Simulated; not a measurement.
# HgLi2Cl2, PBE: a self-consistent calculation at fixed positions

Program: an electronic-structure code (development build), plane waves with its own PAW datasets. The cell is a known structure type with other elements put in, at an estimated volume. It was generated, and needn't be a real material.

## Input

Lengths are in Å, energies in eV and positions fractional. Keys for the starting density, mixing and convergence are left out.

```yaml
crystal:
  lattice:
    - [4.143627, 4.143627, 0.0]
    - [4.143627, -4.143627, 0.0]
    - [0.0, 0.0, -4.143627]
  atoms:
    - { symbol: Hg, position: [0.0, 0.0, 0.0] }
    - { symbol: Li, position: [0.25, 0.75, 0.0] }
    - { symbol: Li, position: [0.75, 0.25, 0.0] }
    - { symbol: Cl, position: [0.25, 0.25, 0.5] }
    - { symbol: Cl, position: [0.75, 0.75, 0.5] }
kpoints:
  mp_grid: { grid: [3, 3, 4], shift: [0.5, 0.5, 0.0] }
magnetization:
  spin_polarized: false
scf:
  occupations: { method: fermi_dirac }
  lower_state_search: "off"
hamiltonian:
  pseudopotentials: { kind: paw }
  xc: pbe
basis:
  ecutwfc: 420
```

## Result

- Free energy: -16383.5825 eV per cell, -3276.7165 eV per atom (its zero depends on the PAW datasets)
- Energy extrapolated to zero smearing: -16383.5825 eV per cell
- Valence electrons: 40
- k-points at the start of the run: 12
- Spin: not polarised

Electrons near each atom are the smooth valence density's integral over a sphere (radii in Å: Hg 1.40, Li 1.40, Cl 1.28). The spheres may overlap, only waves up to 11 Å⁻¹ are summed, and the values aren't ionic charges.

| Atom | Electrons |
|---|---|
| Hg 1 | 18.73 |
| Li 2 | 2.88 |
| Li 3 | 2.88 |
| Cl 4 | 6.16 |
| Cl 5 | 6.16 |

Long-wave Fourier components of the smooth valence density, as its integral over the cell times exp(-iG·r), in electrons:

| h k l | d, Å | Re | Im |
|---|---|---|---|
| 0 1 0 | 5.860 | 17.5 | 0.00 |
| 1 0 0 | 5.860 | 17.5 | 0.00 |
| 0 0 1 | 4.144 | 9.40 | 0.00 |
| 1 1 0 | 4.144 | 9.41 | 0.00 |
| 1 -1 0 | 4.144 | 21.6 | 0.00 |
| 0 1 1 | 3.383 | 13.9 | 0.00 |
| 0 1 -1 | 3.383 | 13.9 | 0.00 |
| 1 0 1 | 3.383 | 13.9 | 0.00 |
| 1 0 -1 | 3.383 | 13.9 | 0.00 |
| 0 2 0 | 2.930 | 2.05 | 0.00 |
| 1 1 1 | 2.930 | 22.7 | 0.00 |
| 1 1 -1 | 2.930 | 22.7 | 0.00 |
| 1 -1 1 | 2.930 | 2.05 | 0.00 |
| 1 -1 -1 | 2.930 | 2.05 | 0.00 |

This state isn't known to be the ground state.
